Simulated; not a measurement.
# F6Cl2, PBE: a self-consistent calculation at fixed positions

Program: an electronic-structure code (development build), plane waves with its own PAW datasets. The cell is a known structure type with other elements put in, at an estimated volume. It was generated, and needn't be a real material.

## Input

Lengths are in Å, energies in eV and positions fractional. Keys for the starting density, mixing and convergence are left out.

```yaml
crystal:
  lattice:
    - [2.594069, 3.56532, 0.0]
    - [2.594069, -3.56532, 0.0]
    - [0.0, 0.0, -6.465895]
  atoms:
    - { symbol: F, position: [0.1177, 0.8823, 0.032] }
    - { symbol: F, position: [0.8823, 0.1177, 0.532] }
    - { symbol: F, position: [0.5642, 0.4358, 0.7832] }
    - { symbol: F, position: [0.4358, 0.5642, 0.2832] }
    - { symbol: F, position: [0.2412, 0.7588, 0.6948] }
    - { symbol: F, position: [0.7588, 0.2412, 0.1948] }
    - { symbol: Cl, position: [0.3415, 0.6585, 0.928] }
    - { symbol: Cl, position: [0.6585, 0.3415, 0.428] }
kpoints:
  mp_grid: { grid: [4, 4, 3], shift: [0.5, 0.5, 0.0] }
magnetization:
  spin_polarized: false
scf:
  occupations: { method: fermi_dirac, width: 0.0114 }
  lower_state_search: "off"
hamiltonian:
  pseudopotentials: { kind: paw }
  xc: pbe
basis:
  ecutwfc: 420
```

## Result

- Free energy: -6997.3617 eV per cell, -874.6702 eV per atom (its zero depends on the PAW datasets)
- Energy extrapolated to zero smearing: -6997.3617 eV per cell
- Valence electrons: 56
- k-points at the start of the run: 12
- Spin: not polarised

Electrons near each atom are the smooth valence density's integral over a sphere (radii in Å: F 0.96, Cl 1.28). The spheres may overlap, only waves up to 11 Å⁻¹ are summed, and the values aren't ionic charges.

| Atom | Electrons |
|---|---|
| F 1 | 6.65 |
| F 2 | 6.65 |
| F 3 | 6.63 |
| F 4 | 6.63 |
| F 5 | 6.66 |
| F 6 | 6.66 |
| Cl 7 | 6.67 |
| Cl 8 | 6.67 |

Long-wave Fourier components of the smooth valence density, as the integral over the cell of the density times exp(-iG·r), in electrons:

| h k l | d, Å | Re | Im |
|---|---|---|---|
| 0 1 0 | 4.195 | -6.44 | 0.00 |
| 1 0 0 | 4.195 | -6.44 | 0.00 |
| 1 -1 0 | 3.565 | -5.41 | 0.00 |
| 0 1 1 | 3.519 | -7.51 | 8.55 |
| 0 1 -1 | 3.519 | 7.51 | 8.55 |
| 1 0 1 | 3.519 | 7.51 | -8.55 |
| 1 0 -1 | 3.519 | -7.51 | -8.55 |
| 0 0 2 | 3.233 | -4.08 | -1.39 |
| 1 -1 1 | 3.122 | 4.08 | -6.42 |
| 1 -1 -1 | 3.122 | -4.08 | -6.42 |
| 1 1 0 | 2.594 | 33.9 | 0.00 |
| 0 1 2 | 2.561 | 12.7 | -8.89 |
| 0 1 -2 | 2.561 | 12.7 | 8.89 |
| 1 0 2 | 2.561 | 12.7 | -8.89 |

This state isn't known to be the ground state.
